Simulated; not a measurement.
# PbSbS4Li2, PBE: a self-consistent calculation at fixed positions

Program: an electronic-structure code (development build), plane waves with its own PAW datasets. The cell is a known structure type with other elements put in, at an estimated volume. It was generated, and needn't be a real material.

## Input

Lengths are in Å, energies in eV and positions fractional. Keys for the starting density, mixing and convergence are left out.

```yaml
crystal:
  lattice:
    - [-3.329793, 3.329793, 3.961762]
    - [3.329793, -3.329793, 3.961762]
    - [3.329793, 3.329793, -3.961762]
  atoms:
    - { symbol: Pb, position: [0.0, 0.0, 0.0] }
    - { symbol: Sb, position: [0.5, 0.5, 0.0] }
    - { symbol: S, position: [0.4654, 0.4654, 0.606] }
    - { symbol: S, position: [0.5346, 0.1406, 0.0] }
    - { symbol: S, position: [0.8594, 0.8594, 0.394] }
    - { symbol: S, position: [0.1406, 0.5346, 0.0] }
    - { symbol: Li, position: [0.75, 0.25, 0.5] }
    - { symbol: Li, position: [0.25, 0.75, 0.5] }
kpoints:
  mp_grid: { grid: [4, 4, 4], shift: [0.0, 0.0, 0.0] }
magnetization:
  spin_polarized: false
scf:
  occupations: { method: fermi_dirac }
  lower_state_search: "off"
hamiltonian:
  pseudopotentials: { kind: paw }
  xc: pbe
basis:
  ecutwfc: 420
```

## Result

- Free energy: -22412.3192 eV per cell, -2801.5399 eV per atom (its zero depends on the PAW datasets)
- Energy extrapolated to zero smearing: -22412.2666 eV per cell
- Valence electrons: 59
- k-points at the start of the run: 13
- Spin: not polarised

Electrons near each atom are the smooth valence density's integral over a sphere (radii in Å: Pb 1.40, Sb 1.40, S 1.32, Li 1.40). The spheres may overlap, only waves up to 11 Å⁻¹ are summed, and the values aren't ionic charges.

| Atom | Electrons |
|---|---|
| Pb 1 | 11.82 |
| Sb 2 | 13.63 |
| S 3 | 5.44 |
| S 4 | 5.44 |
| S 5 | 5.44 |
| S 6 | 5.44 |
| Li 7 | 2.72 |
| Li 8 | 2.72 |

Long-wave Fourier components of the smooth valence density, as its integral over the cell times exp(-iG·r), in electrons:

| h k l | d, Å | Re | Im |
|---|---|---|---|
| 1 0 0 | 5.098 | -4.24 | 0.00 |
| 0 1 0 | 5.098 | -4.24 | 0.00 |
| 0 1 -1 | 5.098 | -4.24 | 0.00 |
| 1 0 -1 | 5.098 | -4.24 | 0.00 |
| 0 0 1 | 4.709 | 19.3 | 0.00 |
| 1 -1 0 | 4.709 | 19.3 | 0.00 |
| 1 1 -1 | 3.962 | 8.85 | 0.00 |
| 1 -1 1 | 3.330 | 11.8 | 0.00 |
| 1 -1 -1 | 3.330 | 11.8 | 0.00 |
| 1 1 0 | 3.032 | 19.6 | 8.70 |
| 0 2 -1 | 3.032 | 19.6 | -8.70 |
| 1 1 -2 | 3.032 | 19.6 | 8.70 |
| 2 0 -1 | 3.032 | 19.6 | -8.70 |
| 1 0 1 | 2.788 | -0.12 | -4.74 |

This state isn't known to be the ground state.
